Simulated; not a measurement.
# P6CaPb, a composed functional: a self-consistent calculation at fixed positions

Program: an electronic-structure code (development build), plane waves with its own PAW datasets. The cell is a known structure type with other elements put in, then strained and with its atoms displaced. It was generated, and needn't be a real material.

## Input

Lengths are in Å, energies in eV and positions fractional. Keys for the starting density, mixing and convergence are left out.

```yaml
crystal:
  lattice:
    - [-0.04017, 4.64878, 4.649741]
    - [4.79239, -0.089488, 4.699058]
    - [4.714165, 4.619873, -0.011263]
  atoms:
    - { symbol: P, position: [0.744243, 0.258994, 0.263088] }
    - { symbol: P, position: [0.251027, 0.744462, 0.250887] }
    - { symbol: P, position: [0.265251, 0.74375, 0.751539] }
    - { symbol: P, position: [0.755532, 0.2678, 0.752675] }
    - { symbol: P, position: [0.242757, 0.250775, 0.757371] }
    - { symbol: P, position: [0.74454, 0.741898, 0.259308] }
    - { symbol: Ca, position: [0.497866, 0.487888, 0.511996] }
    - { symbol: Pb, position: [0.991419, 0.008101, 0.007937] }
kpoints:
  mp_grid: { grid: [4, 3, 4], shift: [0.5, 0.5, 0.0] }
magnetization:
  spin_polarized: false
scf:
  occupations: { method: fermi_dirac }
  lower_state_search: "off"
hamiltonian:
  pseudopotentials: { kind: paw }
  xc: { exchange: r2scan, correlation: pbe }
basis:
  ecutwfc: 500
```

## Result

- Free energy: -18278.2770 eV per cell, -2284.7846 eV per atom (its zero depends on the PAW datasets)
- Energy extrapolated to zero smearing: -18278.1603 eV per cell
- Valence electrons: 54
- k-points at the start of the run: 24
- Spin: not polarised

Electrons near each atom are the smooth valence density's integral over a sphere (radii in Å: P 1.39, Ca 1.40, Pb 1.40). The spheres may overlap, only waves up to 11 Å⁻¹ are summed, and the values aren't ionic charges.

| Atom | Electrons |
|---|---|
| P 1 | 4.32 |
| P 2 | 4.30 |
| P 3 | 4.20 |
| P 4 | 4.39 |
| P 5 | 4.40 |
| P 6 | 4.28 |
| Ca 7 | 9.66 |
| Pb 8 | 12.78 |

Long-wave Fourier components of the smooth valence density, as its integral over the cell times exp(-iG·r), in electrons:

| h k l | d, Å | Re | Im |
|---|---|---|---|
| 0 1 0 | 5.522 | 1.86 | -1.21 |
| 1 0 0 | 5.445 | 2.58 | 0.50 |
| 0 0 1 | 5.402 | 2.67 | 0.09 |
| 1 1 1 | 5.384 | 3.33 | -0.70 |
| 0 1 1 | 4.772 | 24.6 | -1.19 |
| 1 1 0 | 4.680 | 24.3 | -0.32 |
| 1 0 1 | 4.678 | 24.3 | -0.80 |
| 1 -1 0 | 3.383 | 10.4 | 0.56 |
| 1 2 1 | 3.354 | 10.2 | -0.45 |
| 0 1 -1 | 3.330 | 10.2 | 0.87 |
| 1 0 -1 | 3.328 | 10.3 | 0.89 |
| 1 1 2 | 3.300 | 10.3 | -0.47 |
| 2 1 1 | 3.287 | 10.2 | -0.10 |
| 0 2 1 | 2.897 | 1.50 | -1.50 |

This state isn't known to be the ground state.
